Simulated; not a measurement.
# H6K2Mn2, PBE: a self-consistent calculation at fixed positions

Program: an electronic-structure code (development build), plane waves with its own PAW datasets. The cell is a known structure type with other elements put in, at an estimated volume. It was generated, and needn't be a real material.

## Input

Lengths are in Å, energies in eV and positions fractional. Keys for the starting density, mixing and convergence are left out.

```yaml
crystal:
  lattice:
    - [5.146267, 0.0, 0.0]
    - [0.0, 5.993393, 0.0]
    - [-2.443803, 0.0, 7.534678]
  atoms:
    - { symbol: H, position: [0.907, 0.25, 0.6392] }
    - { symbol: H, position: [0.093, 0.75, 0.3608] }
    - { symbol: K, position: [0.1822, 0.75, 0.769] }
    - { symbol: K, position: [0.8178, 0.25, 0.231] }
    - { symbol: H, position: [0.6969, 0.4513, 0.8276] }
    - { symbol: H, position: [0.3031, 0.9513, 0.1724] }
    - { symbol: H, position: [0.3031, 0.5487, 0.1724] }
    - { symbol: H, position: [0.6969, 0.0487, 0.8276] }
    - { symbol: Mn, position: [0.761, 0.25, 0.7614] }
    - { symbol: Mn, position: [0.239, 0.75, 0.2386] }
kpoints:
  mp_grid: { grid: [4, 3, 3], shift: [0.5, 0.0, 0.5] }
magnetization:
  spin_polarized: false
scf:
  occupations: { method: fermi_dirac }
  lower_state_search: "off"
hamiltonian:
  pseudopotentials: { kind: paw }
  xc: pbe
basis:
  ecutwfc: 420
```

## Result

- Free energy: -10958.6222 eV per cell, -1095.8622 eV per atom (its zero depends on the PAW datasets)
- Energy extrapolated to zero smearing: -10958.3320 eV per cell
- Valence electrons: 54
- k-points at the start of the run: 12
- Spin: not polarised

Electrons near each atom are the smooth valence density's integral over a sphere (radii in Å: H 0.66, K 1.40, Mn 1.40). The spheres may overlap, only waves up to 11 Å⁻¹ are summed, and the values aren't ionic charges.

| Atom | Electrons |
|---|---|
| H 1 | 0.79 |
| H 2 | 0.79 |
| K 3 | 7.79 |
| K 4 | 7.79 |
| H 5 | 0.79 |
| H 6 | 0.79 |
| H 7 | 0.79 |
| H 8 | 0.79 |
| Mn 9 | 15.07 |
| Mn 10 | 15.07 |

Long-wave Fourier components of the smooth valence density, as its integral over the cell times exp(-iG·r), in electrons:

| h k l | d, Å | Re | Im |
|---|---|---|---|
| 0 0 1 | 7.535 | 4.51 | 0.00 |
| 1 0 0 | 4.895 | 7.83 | 0.00 |
| 1 0 -1 | 4.844 | 16.3 | 0.00 |
| 0 1 1 | 4.691 | 14.3 | 0.00 |
| 0 1 -1 | 4.691 | -14.3 | 0.00 |
| 1 1 0 | 3.791 | 36.1 | 0.00 |
| 1 -1 0 | 3.791 | -36.1 | 0.00 |
| 1 1 -1 | 3.767 | 5.22 | 0.00 |
| 1 -1 -1 | 3.767 | -5.22 | 0.00 |
| 0 0 2 | 3.767 | -36.9 | 0.00 |
| 1 0 1 | 3.626 | -16.4 | 0.00 |
| 1 0 -2 | 3.564 | -3.22 | 0.00 |
| 0 1 2 | 3.190 | -0.21 | 0.00 |
| 0 1 -2 | 3.190 | 0.21 | 0.00 |

This state isn't known to be the ground state.
